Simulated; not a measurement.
# ErCo2Si2, RPBE: a self-consistent calculation at fixed positions

Program: an electronic-structure code (development build), plane waves with its own PAW datasets. The cell is a known structure type with other elements put in, at an estimated volume. It was generated, and needn't be a real material.

## Input

Lengths are in Å, energies in eV and positions fractional. Keys for the starting density, mixing and convergence are left out.

```yaml
crystal:
  lattice:
    - [0.0, 4.02632418, 0.0]
    - [4.02632418, 0.0, 0.0]
    - [2.01316209, 2.01316209, -4.82611409]
  atoms:
    - { symbol: Er, position: [0.0, 0.0, 0.0] }
    - { symbol: Co, position: [0.75, 0.25, 0.5] }
    - { symbol: Co, position: [0.25, 0.75, 0.5] }
    - { symbol: Si, position: [0.383, 0.383, 0.234] }
    - { symbol: Si, position: [0.617, 0.617, 0.766] }
kpoints:
  mp_grid: { grid: [5, 5, 4], shift: [0.5, 0.5, 0.5] }
magnetization:
  spin_polarized: false
scf:
  occupations: { method: fermi_dirac }
  lower_state_search: "off"
hamiltonian:
  pseudopotentials: { kind: paw }
  xc: rpbe
basis:
  ecutwfc: 420
```

## Result

- Free energy: -23640.7935 eV per cell, -4728.1587 eV per atom (its zero depends on the PAW datasets)
- Energy extrapolated to zero smearing: -23640.4788 eV per cell
- Valence electrons: 64
- k-points at the start of the run: 30
- Spin: not polarised

Electrons near each atom are the smooth valence density's integral over a sphere (radii in Å: Er 1.40, Co 1.39, Si 1.40). The spheres may overlap, only waves up to 11 Å⁻¹ are summed, and the values aren't ionic charges.

| Atom | Electrons |
|---|---|
| Er 1 | 20.01 |
| Co 2 | 16.74 |
| Co 3 | 16.74 |
| Si 4 | 3.70 |
| Si 5 | 3.70 |

Long-wave Fourier components of the smooth valence density, as its integral over the cell times exp(-iG·r), in electrons:

| h k l | d, Å | Re | Im |
|---|---|---|---|
| 0 0 1 | 4.826 | -11.3 | 0.00 |
| 0 1 0 | 3.716 | 13.8 | 0.00 |
| 0 1 1 | 3.716 | 13.8 | 0.00 |
| 1 0 0 | 3.716 | 13.8 | 0.00 |
| 1 0 1 | 3.716 | 13.8 | 0.00 |
| 1 1 1 | 2.847 | -8.68 | 0.00 |
| 1 -1 0 | 2.847 | -8.68 | 0.00 |
| 0 1 2 | 2.514 | 13.4 | 0.00 |
| 0 1 -1 | 2.514 | 13.4 | 0.00 |
| 1 0 2 | 2.514 | 13.4 | 0.00 |
| 1 0 -1 | 2.514 | 13.4 | 0.00 |
| 1 1 0 | 2.452 | 34.9 | 0.00 |
| 1 1 2 | 2.452 | 34.9 | 0.00 |
| 1 -1 1 | 2.452 | 34.9 | 0.00 |

This state isn't known to be the ground state.
